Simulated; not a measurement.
# NiFeP2O7, r2SCAN: a self-consistent calculation at fixed positions

Program: an electronic-structure code (development build), plane waves with its own PAW datasets. The cell is a known structure type with other elements put in, at an estimated volume, with no exact symmetry. It was generated, and needn't be a real material.

## Input

Lengths are in Å, energies in eV and positions fractional. Keys for the starting density, mixing and convergence are left out.

```yaml
crystal:
  lattice:
    - [1.72853866, -4.20044036, 0.0]
    - [2.64062208, 2.10050765, 4.17671692]
    - [-2.61740449, -2.0999317, 4.17671692]
  atoms:
    - { symbol: Ni, position: [0.7229, 0.9193, 0.5309] }
    - { symbol: Fe, position: [0.7262, 0.2909, 0.905] }
    - { symbol: P, position: [0.312, 0.403, 0.425] }
    - { symbol: P, position: [0.134, 0.809, 0.019] }
    - { symbol: O, position: [0.005, 0.249, 0.598] }
    - { symbol: O, position: [0.481, 0.265, 0.261] }
    - { symbol: O, position: [0.507, 0.54, 0.583] }
    - { symbol: O, position: [0.222, 0.533, 0.15] }
    - { symbol: O, position: [0.447, 0.995, 0.846] }
    - { symbol: O, position: [0.963, 0.659, 0.87] }
    - { symbol: O, position: [0.94, 0.973, 0.145] }
kpoints:
  mp_grid: { grid: [4, 4, 4], shift: [0.5, 0.0, 0.0] }
magnetization:
  spin_polarized: false
scf:
  occupations: { method: gaussian, width: 0.2718 }
  lower_state_search: "off"
hamiltonian:
  pseudopotentials: { kind: paw }
  xc: r2scan
basis:
  ecutwfc: 500
```

## Result

- Free energy: -15827.6953 eV per cell, -1438.8814 eV per atom (its zero depends on the PAW datasets)
- Energy extrapolated to zero smearing: -15827.5586 eV per cell
- Valence electrons: 86
- k-points at the start of the run: 32
- Spin: not polarised

Electrons near each atom are the smooth valence density's integral over a sphere (radii in Å: Ni 1.38, Fe 1.40, P 1.39, O 0.95). The spheres may overlap, only waves up to 11 Å⁻¹ are summed, and the values aren't ionic charges.

| Atom | Electrons |
|---|---|
| Ni 1 | 17.26 |
| Fe 2 | 15.63 |
| P 3 | 9.78 |
| P 4 | 9.41 |
| O 5 | 5.97 |
| O 6 | 6.02 |
| O 7 | 5.89 |
| O 8 | 5.97 |
| O 9 | 5.89 |
| O 10 | 6.00 |
| O 11 | 5.90 |

Long-wave Fourier components of the smooth valence density, as its integral over the cell times exp(-iG·r), in electrons:

| h k l | d, Å | Re | Im |
|---|---|---|---|
| 0 1 0 | 5.117 | 5.75 | -7.27 |
| 0 0 1 | 5.104 | -0.05 | 9.26 |
| 1 0 0 | 4.361 | -3.07 | 19.5 |
| 0 1 1 | 4.177 | -6.90 | -4.36 |
| 1 -1 0 | 3.753 | -2.98 | 8.63 |
| 1 0 1 | 3.753 | -5.66 | -6.30 |
| 0 1 -1 | 3.230 | -8.09 | -7.97 |
| 1 -1 1 | 3.033 | -19.6 | -34.2 |
| 1 1 1 | 3.019 | 25.1 | -4.40 |
| 1 -1 -1 | 3.014 | -21.6 | -12.2 |
| 1 1 0 | 3.007 | 4.30 | 18.4 |
| 1 0 -1 | 3.002 | 18.4 | -4.88 |
| 0 2 1 | 2.559 | -9.30 | -11.7 |
| 0 2 0 | 2.558 | 2.49 | 12.4 |

This state isn't known to be the ground state.
